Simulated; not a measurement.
# Hf8Ge16, LDA: a self-consistent calculation at fixed positions

Program: an electronic-structure code (development build), plane waves with its own PAW datasets. The cell is strained, with displaced atoms. It was generated, and needn't be a real material.

## Input

Lengths are in Å, energies in eV and positions fractional. Keys for the starting density, mixing and convergence are left out.

```yaml
crystal:
  lattice:
    - [7.642984, 0.166991, -0.025111]
    - [1.759012, -7.535436, -3.553773]
    - [0.024876, 0.288935, -7.668458]
  atoms:
    - { symbol: Hf, position: [0.051069, 0.787604, 0.485041] }
    - { symbol: Hf, position: [0.054947, 0.785724, 0.98538] }
    - { symbol: Hf, position: [0.550691, 0.785961, 0.481931] }
    - { symbol: Hf, position: [0.55363, 0.787283, 0.975911] }
    - { symbol: Hf, position: [0.440111, 0.209603, 0.023456] }
    - { symbol: Hf, position: [0.441041, 0.210073, 0.517656] }
    - { symbol: Hf, position: [0.941257, 0.214208, 0.014725] }
    - { symbol: Hf, position: [0.950223, 0.216951, 0.521654] }
    - { symbol: Ge, position: [0.382875, 0.491385, 0.124249] }
    - { symbol: Ge, position: [0.383064, 0.494088, 0.631467] }
    - { symbol: Ge, position: [0.86989, 0.512614, 0.119639] }
    - { symbol: Ge, position: [0.868102, 0.492588, 0.622077] }
    - { symbol: Ge, position: [0.120267, 0.50671, 0.383026] }
    - { symbol: Ge, position: [0.123275, 0.503545, 0.868128] }
    - { symbol: Ge, position: [0.626384, 0.507163, 0.361192] }
    - { symbol: Ge, position: [0.630397, 0.499718, 0.871297] }
    - { symbol: Ge, position: [0.214693, 0.116191, 0.319356] }
    - { symbol: Ge, position: [0.222337, 0.119912, 0.819191] }
    - { symbol: Ge, position: [0.712251, 0.118679, 0.323782] }
    - { symbol: Ge, position: [0.721923, 0.123976, 0.815099] }
    - { symbol: Ge, position: [0.278306, 0.886384, 0.186483] }
    - { symbol: Ge, position: [0.284993, 0.886449, 0.682261] }
    - { symbol: Ge, position: [0.780864, 0.879812, 0.191795] }
    - { symbol: Ge, position: [0.77936, 0.878193, 0.688229] }
kpoints:
  mp_grid: { grid: [3, 3, 3], shift: [0.5, 0.5, 0.5] }
magnetization:
  spin_polarized: false
scf:
  occupations: { method: fermi_dirac }
  lower_state_search: "off"
hamiltonian:
  pseudopotentials: { kind: paw }
  xc: lda
basis:
  ecutwfc: 420
```

## Result

- Free energy: -191277.7013 eV per cell, -7969.9042 eV per atom (its zero depends on the PAW datasets)
- Energy extrapolated to zero smearing: -191277.5702 eV per cell
- Valence electrons: 432
- k-points at the start of the run: 14
- Spin: not polarised

Electrons near each atom are the smooth valence density's integral over a sphere (radii in Å: Hf 1.40, Ge 1.40). The spheres may overlap, only waves up to 11 Å⁻¹ are summed, and the values aren't ionic charges.

| Atom | Electrons |
|---|---|
| Hf 1 | 23.97 |
| Hf 2 | 23.95 |
| Hf 3 | 23.98 |
| Hf 4 | 23.95 |
| Hf 5 | 23.99 |
| Hf 6 | 23.98 |
| Hf 7 | 23.95 |
| Hf 8 | 23.99 |
| Ge 9 | 13.03 |
| Ge 10 | 13.03 |
| Ge 11 | 13.07 |
| Ge 12 | 13.11 |
| Ge 13 | 13.03 |
| Ge 14 | 13.01 |
| Ge 15 | 13.06 |
| Ge 16 | 13.09 |
| Ge 17 | 13.19 |
| Ge 18 | 13.17 |
| Ge 19 | 13.12 |
| Ge 20 | 13.12 |
| Ge 21 | 13.16 |
| Ge 22 | 13.16 |
| Ge 23 | 13.11 |
| Ge 24 | 13.12 |

Long-wave Fourier components of the smooth valence density, as its integral over the cell times exp(-iG·r), in electrons:

| h k l | d, Å | Re | Im |
|---|---|---|---|
| 0 1 0 | 7.700 | 16.8 | 0.17 |
| 1 0 0 | 7.488 | -0.87 | 0.67 |
| 0 0 1 | 7.066 | -1.03 | 1.93 |
| 0 1 1 | 6.658 | 0.68 | -1.03 |
| 1 1 0 | 6.006 | -3.47 | -3.70 |
| 1 0 -1 | 5.334 | -0.48 | 0.04 |
| 1 1 1 | 5.261 | 3.64 | 1.14 |
| 1 0 1 | 4.964 | -0.98 | 2.24 |
| 1 -1 0 | 4.898 | 1.37 | -4.69 |
| 1 -1 -1 | 4.732 | 5.74 | 0.24 |
| 0 1 -1 | 4.418 | -2.47 | 1.30 |
| 0 2 1 | 4.123 | -2.53 | -2.95 |
| 1 1 -1 | 4.104 | -0.67 | 0.27 |
| 1 2 1 | 3.910 | 2.77 | -4.72 |

This state isn't known to be the ground state.
